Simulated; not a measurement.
# CO4, r2SCAN: a self-consistent calculation at fixed positions

Program: an electronic-structure code (development build), plane waves with its own PAW datasets. The system is an isolated atom, molecule or cluster in a periodic box.

## Input

Lengths are in Å, energies in eV and positions fractional. Keys for the starting density, mixing and convergence are left out.

```yaml
crystal:
  lattice:
    - [9.779092, 0.0, 0.0]
    - [0.0, 9.779092, 0.0]
    - [0.0, 0.0, 9.779092]
  atoms:
    - { symbol: C, position: [0.5, 0.5, 0.5], spin: 1.0 }
    - { symbol: O, position: [0.57961852, 0.57961852, 0.57961852], spin: 0.0 }
    - { symbol: O, position: [0.57961852, 0.42038148, 0.42038148], spin: 0.0 }
    - { symbol: O, position: [0.42038148, 0.57961852, 0.42038148], spin: 0.0 }
    - { symbol: O, position: [0.42038148, 0.42038148, 0.57961852], spin: 0.0 }
kpoints:
  mp_grid: { grid: [1, 1, 1], shift: [0.0, 0.0, 0.0] }
magnetization:
  spin_polarized: true
scf:
  occupations: { method: gaussian, width: 0.1928 }
hamiltonian:
  pseudopotentials: { kind: paw }
  xc: r2scan
basis:
  ecutwfc: 500
total_charge: 1
```

## Result

- Free energy: -2504.0063 eV per cell, -500.8013 eV per atom (its zero depends on the PAW datasets)
- Energy extrapolated to zero smearing: -2504.0063 eV per cell
- Valence electrons: 27
- k-points at the start of the run: 1 (the crystal's symmetry wasn't imposed)
- Spin: collinear
- Total spin moment of the cell: about 1.0 μB

Electrons near each atom are the smooth valence density's integral over a sphere (radii in Å: C 1.06, O 0.95). The spheres may overlap, only waves up to 11 Å⁻¹ are summed, and the values aren't ionic charges. The spin moments are the program's own, from other spheres that don't overlap.

| Atom | Electrons | Spin moment, μB |
|---|---|---|
| C 1 | 6.09 | -0.01 |
| O 2 | 5.45 | 0.79 |
| O 3 | 5.47 | -0.63 |
| O 4 | 5.45 | 0.79 |
| O 5 | 5.51 | -0.23 |

Long-wave Fourier components of the smooth valence density, as its integral over the cell times exp(-iG·r), in electrons:

| h k l | d, Å | Re | Im |
|---|---|---|---|
| 0 0 1 | 9.779 | -23.3 | 0.03 |
| 0 1 0 | 9.779 | -23.2 | -0.06 |
| 1 0 0 | 9.779 | -23.3 | -0.03 |
| 0 1 1 | 6.915 | 20.1 | 0.03 |
| 0 1 -1 | 6.915 | 20.1 | 0.07 |
| 1 0 1 | 6.915 | 20.1 | 0.00 |
| 1 0 -1 | 6.915 | 20.1 | 0.07 |
| 1 1 0 | 6.915 | 20.1 | 0.07 |
| 1 -1 0 | 6.915 | 20.1 | -0.03 |
| 1 1 1 | 5.646 | -17.4 | -2.40 |
| 1 1 -1 | 5.646 | -17.3 | 2.26 |
| 1 -1 1 | 5.646 | -17.4 | 2.40 |
| 1 -1 -1 | 5.646 | -17.4 | -2.39 |
| 0 0 2 | 4.889 | 14.0 | 0.00 |

This state isn't known to be the ground state.
